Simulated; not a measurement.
# LaO6N3, r2SCAN with spin-orbit coupling: a self-consistent calculation at fixed positions

Program: an electronic-structure code (development build), plane waves with its own PAW datasets. The cell is strained, with displaced atoms. It was generated, and needn't be a real material.

## Input

Lengths are in Å, energies in eV and positions fractional. Keys for the starting density, mixing and convergence are left out.

```yaml
crystal:
  lattice:
    - [5.325492, 3.02114, 1.456716]
    - [-5.332708, 3.03627, 1.450804]
    - [0.009495, -6.016939, 1.362849]
  atoms:
    - { symbol: La, position: [0.270355, 0.28483, 0.262882] }
    - { symbol: O, position: [0.517695, 0.161727, 0.143784] }
    - { symbol: O, position: [0.147552, 0.543619, 0.132158] }
    - { symbol: O, position: [0.152719, 0.160706, 0.565533] }
    - { symbol: O, position: [0.601048, 0.854806, 0.84426] }
    - { symbol: O, position: [0.861458, 0.570135, 0.827] }
    - { symbol: O, position: [0.901493, 0.885432, 0.648162] }
    - { symbol: "N", position: [0.392695, 0.870669, 0.861333] }
    - { symbol: "N", position: [0.854798, 0.384828, 0.850358] }
    - { symbol: "N", position: [0.874984, 0.884254, 0.420331] }
kpoints:
  mp_grid: { grid: [5, 5, 5], shift: [0.0, 0.0, 0.5] }
magnetization:
  noncollinear: true
  spin_orbit: true
scf:
  occupations: { method: fermi_dirac, width: 0.0103 }
hamiltonian:
  pseudopotentials: { kind: paw_fr }
  xc: r2scan
basis:
  ecutwfc: 500
```

## Result

- Free energy: -10809.1532 eV per cell, -1080.9153 eV per atom (its zero depends on the PAW datasets)
- Energy extrapolated to zero smearing: -10809.1532 eV per cell
- Valence electrons: 62
- k-points at the start of the run: 63
- Spin: spinor wavefunctions, with every site's spin moment under 0.01 μB

Electrons near each atom are the smooth valence density's integral over a sphere (radii in Å: La 1.40, O 0.95, N 1.02). The spheres may overlap, only waves up to 11 Å⁻¹ are summed, and the values aren't ionic charges.

| Atom | Electrons |
|---|---|
| La 1 | 8.16 |
| O 2 | 5.74 |
| O 3 | 5.91 |
| O 4 | 5.89 |
| O 5 | 5.72 |
| O 6 | 6.04 |
| O 7 | 5.87 |
| N 8 | 5.06 |
| N 9 | 5.92 |
| N 10 | 5.55 |

Long-wave Fourier components of the smooth valence density, as its integral over the cell times exp(-iG·r), in electrons:

| h k l | d, Å | Re | Im |
|---|---|---|---|
| 1 -1 0 | 5.329 | 4.91 | -0.34 |
| 0 1 -1 | 5.255 | 5.17 | -2.13 |
| 1 0 -1 | 5.242 | 5.84 | -3.60 |
| 1 0 0 | 3.887 | 5.31 | -0.25 |
| 0 1 0 | 3.886 | 3.94 | -0.55 |
| 0 0 1 | 3.832 | 4.73 | 5.32 |
| 1 1 -1 | 3.135 | -20.1 | -1.68 |
| 1 -1 1 | 3.115 | -17.7 | -1.79 |
| 1 -1 -1 | 3.108 | -18.3 | 1.74 |
| 1 -2 1 | 3.065 | -7.42 | 2.16 |
| 2 -1 -1 | 3.057 | -13.8 | -0.94 |
| 1 1 -2 | 3.015 | -8.09 | 1.72 |
| 2 -1 0 | 2.706 | 11.7 | -3.04 |
| 1 -2 0 | 2.705 | 14.2 | 3.97 |

This state isn't known to be the ground state.
